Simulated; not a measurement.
# Pr3Mg3Pt3, PBE: a self-consistent calculation at fixed positions

Program: an electronic-structure code (development build), plane waves with its own PAW datasets. The cell is strained, with displaced atoms. It was generated, and needn't be a real material.

## Input

Lengths are in Å, energies in eV and positions fractional. Keys for the starting density, mixing and convergence are left out.

```yaml
crystal:
  lattice:
    - [7.5888, 0.049381, 0.231938]
    - [-3.751635, 6.419566, -0.168528]
    - [0.127218, -0.033289, 4.191409]
  atoms:
    - { symbol: Pr, position: [0.616744, 0.972398, 0.993193] }
    - { symbol: Pr, position: [0.438903, 0.433164, 0.955196] }
    - { symbol: Pr, position: [0.019354, 0.603721, 0.947637] }
    - { symbol: Mg, position: [0.198046, 0.001592, 0.528793] }
    - { symbol: Mg, position: [0.758319, 0.757446, 0.446101] }
    - { symbol: Mg, position: [0.954623, 0.142991, 0.544037] }
    - { symbol: Pt, position: [0.975989, 0.968125, 0.020775] }
    - { symbol: Pt, position: [0.645396, 0.338905, 0.48204] }
    - { symbol: Pt, position: [0.318172, 0.706692, 0.515146] }
kpoints:
  mp_grid: { grid: [3, 3, 4], shift: [0.5, 0.0, 0.0] }
magnetization:
  spin_polarized: true
scf:
  occupations: { method: fermi_dirac }
hamiltonian:
  pseudopotentials: { kind: paw }
  xc: pbe
basis:
  ecutwfc: 420
```

## Result

- Free energy: -64149.0109 eV per cell, -7127.6679 eV per atom (its zero depends on the PAW datasets)
- Energy extrapolated to zero smearing: -64148.7013 eV per cell
- Valence electrons: 123
- k-points at the start of the run: 19
- Spin: collinear
- Total spin moment of the cell: about 7.0 μB

Electrons near each atom are the smooth valence density's integral over a sphere (radii in Å: Pr 1.40, Mg 1.40, Pt 1.40). The spheres may overlap, only waves up to 11 Å⁻¹ are summed, and the values aren't ionic charges. The spin moments are the program's own, from other spheres that don't overlap.

| Atom | Electrons | Spin moment, μB |
|---|---|---|
| Pr 1 | 10.57 | 2.08 |
| Pr 2 | 10.49 | 2.11 |
| Pr 3 | 10.54 | 2.02 |
| Mg 4 | 9.24 | 0.01 |
| Mg 5 | 9.42 | 0.01 |
| Mg 6 | 9.38 | 0.01 |
| Pt 7 | 17.30 | -0.01 |
| Pt 8 | 16.94 | -0.05 |
| Pt 9 | 17.03 | -0.05 |

Long-wave Fourier components of the smooth valence density, as its integral over the cell times exp(-iG·r), in electrons:

| h k l | d, Å | Re | Im |
|---|---|---|---|
| 1 0 0 | 6.572 | 4.32 | 5.43 |
| 1 -1 0 | 6.493 | 8.64 | -3.15 |
| 0 1 0 | 6.443 | 10.5 | 10.9 |
| 0 0 1 | 4.185 | -13.7 | 4.20 |
| 2 -1 0 | 3.789 | 18.0 | 8.83 |
| 1 1 0 | 3.759 | 32.6 | 6.97 |
| 1 -2 0 | 3.715 | 27.7 | 14.8 |
| 1 -1 1 | 3.619 | 8.82 | 1.72 |
| 1 0 1 | 3.603 | 17.1 | 3.86 |
| 0 1 -1 | 3.537 | 3.68 | 3.93 |
| 0 1 1 | 3.483 | 6.64 | 0.24 |
| 1 0 -1 | 3.461 | 3.79 | 1.25 |
| 1 -1 -1 | 3.424 | 12.0 | 8.61 |
| 2 0 0 | 3.286 | 4.91 | -2.16 |

This state isn't known to be the ground state. An open f shell has many self-consistent states, and a run often ends in a higher one.
